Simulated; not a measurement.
# Mg4Tl4, LDA with spin-orbit coupling: a self-consistent calculation at fixed positions

Program: an electronic-structure code (development build), plane waves with its own PAW datasets. The cell is strained, with displaced atoms. It was generated, and needn't be a real material.

## Input

Lengths are in Å, energies in eV and positions fractional. Keys for the starting density, mixing and convergence are left out.

```yaml
crystal:
  lattice:
    - [7.281041, 3.648289, 0.01]
    - [0.004676, 7.287225, -0.011737]
    - [0.007934, -0.005869, 3.640046]
  atoms:
    - { symbol: Mg, position: [0.007219, 0.990398, 0.019034] }
    - { symbol: Mg, position: [0.995077, 0.494387, 0.982038] }
    - { symbol: Mg, position: [0.503308, 0.239079, 0.00697] }
    - { symbol: Mg, position: [0.485533, 0.767022, 0.014654] }
    - { symbol: Tl, position: [0.249083, 0.126658, 0.500628] }
    - { symbol: Tl, position: [0.241125, 0.628978, 0.506373] }
    - { symbol: Tl, position: [0.751273, 0.369038, 0.517692] }
    - { symbol: Tl, position: [0.752084, 0.878964, 0.486607] }
kpoints:
  mp_grid: { grid: [3, 3, 5], shift: [0.0, 0.5, 0.5] }
magnetization:
  noncollinear: true
  spin_orbit: true
scf:
  occupations: { method: fermi_dirac }
hamiltonian:
  pseudopotentials: { kind: paw_fr }
  xc: lda
basis:
  ecutwfc: 420
```

## Result

- Free energy: -52330.6098 eV per cell, -6541.3262 eV per atom (its zero depends on the PAW datasets)
- Energy extrapolated to zero smearing: -52330.5615 eV per cell
- Valence electrons: 92
- k-points at the start of the run: 23
- Spin: spinor wavefunctions, with every site's spin moment under 0.01 μB

Electrons near each atom are the smooth valence density's integral over a sphere (radii in Å: Mg 1.40, Tl 1.40). The spheres may overlap, only waves up to 11 Å⁻¹ are summed, and the values aren't ionic charges.

| Atom | Electrons |
|---|---|
| Mg 1 | 8.81 |
| Mg 2 | 8.79 |
| Mg 3 | 8.78 |
| Mg 4 | 8.78 |
| Tl 5 | 11.42 |
| Tl 6 | 11.40 |
| Tl 7 | 11.39 |
| Tl 8 | 11.41 |

Long-wave Fourier components of the smooth valence density, as its integral over the cell times exp(-iG·r), in electrons:

| h k l | d, Å | Re | Im |
|---|---|---|---|
| 1 0 0 | 7.279 | 0.98 | -0.76 |
| 1 1 0 | 6.520 | -0.30 | 0.34 |
| 0 1 0 | 6.513 | 2.19 | -0.18 |
| 2 1 0 | 4.041 | -0.28 | 0.00 |
| 1 -1 0 | 4.037 | -3.07 | -1.00 |
| 1 2 0 | 3.644 | -2.94 | 1.35 |
| 0 0 1 | 3.640 | -2.78 | -0.50 |
| 2 0 0 | 3.639 | -2.88 | 0.17 |
| 1 0 1 | 3.261 | -0.64 | 0.40 |
| 2 2 0 | 3.260 | -0.54 | 0.75 |
| 0 2 0 | 3.256 | -0.55 | 1.94 |
| 1 0 -1 | 3.250 | -0.66 | -1.52 |
| 0 1 -1 | 3.184 | -0.42 | 3.34 |
| 1 1 -1 | 3.179 | -1.13 | -0.42 |

This state isn't known to be the ground state.
